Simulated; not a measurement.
# Bi4Zn4, r2SCAN: a self-consistent calculation at fixed positions

Program: an electronic-structure code (development build), plane waves with its own PAW datasets. The cell is strained, with displaced atoms. It was generated, and needn't be a real material.

## Input

Lengths are in Å, energies in eV and positions fractional. Keys for the starting density, mixing and convergence are left out.

```yaml
crystal:
  lattice:
    - [7.0724, 4.078624, -0.017717]
    - [-2.352545, 4.070099, -0.001267]
    - [2.346668, 4.064347, 7.54784]
  atoms:
    - { symbol: Bi, position: [0.471411, 0.821562, 0.405115] }
    - { symbol: Bi, position: [0.978597, 0.287159, 0.392369] }
    - { symbol: Bi, position: [0.421518, 0.117507, 0.847708] }
    - { symbol: Bi, position: [0.914782, 0.457376, 0.925099] }
    - { symbol: Zn, position: [0.180023, 0.520094, 0.047] }
    - { symbol: Zn, position: [0.67098, 0.034267, 0.02275] }
    - { symbol: Zn, position: [0.087204, 0.721027, 0.439335] }
    - { symbol: Zn, position: [0.577127, 0.253098, 0.471322] }
kpoints:
  mp_grid: { grid: [3, 4, 3], shift: [0.0, 0.0, 0.5] }
magnetization:
  spin_polarized: false
scf:
  occupations: { method: fermi_dirac }
  lower_state_search: "off"
hamiltonian:
  pseudopotentials: { kind: paw }
  xc: r2scan
basis:
  ecutwfc: 500
```

## Result

- Free energy: -62943.0585 eV per cell, -7867.8823 eV per atom (its zero depends on the PAW datasets)
- Energy extrapolated to zero smearing: -62942.9591 eV per cell
- Valence electrons: 108
- k-points at the start of the run: 19
- Spin: not polarised

Electrons near each atom are the smooth valence density's integral over a sphere (radii in Å: Bi 1.40, Zn 1.40). The spheres may overlap, only waves up to 11 Å⁻¹ are summed, and the values aren't ionic charges.

| Atom | Electrons |
|---|---|
| Bi 1 | 12.87 |
| Bi 2 | 12.96 |
| Bi 3 | 12.72 |
| Bi 4 | 12.79 |
| Zn 5 | 11.05 |
| Zn 6 | 11.11 |
| Zn 7 | 11.15 |
| Zn 8 | 11.17 |

Long-wave Fourier components of the smooth valence density, as its integral over the cell times exp(-iG·r), in electrons:

| h k l | d, Å | Re | Im |
|---|---|---|---|
| 0 0 1 | 7.557 | -1.51 | -9.93 |
| 1 0 0 | 7.196 | -1.12 | -1.01 |
| 1 0 1 | 7.170 | 3.18 | -4.36 |
| 0 1 0 | 4.490 | -2.35 | -12.1 |
| 0 1 1 | 4.488 | 3.48 | -3.86 |
| 1 0 -1 | 4.296 | 4.32 | 9.03 |
| 1 0 2 | 4.279 | 3.97 | 6.85 |
| 2 0 1 | 4.082 | -43.9 | 3.63 |
| 1 -1 0 | 4.076 | -45.3 | 5.21 |
| 1 1 1 | 4.072 | -24.1 | 2.36 |
| 0 0 2 | 3.779 | 40.6 | 37.5 |
| 2 0 0 | 3.598 | 26.0 | -8.76 |
| 1 -1 -1 | 3.590 | -20.8 | 4.48 |
| 1 1 0 | 3.589 | -16.6 | 11.4 |

This state isn't known to be the ground state.
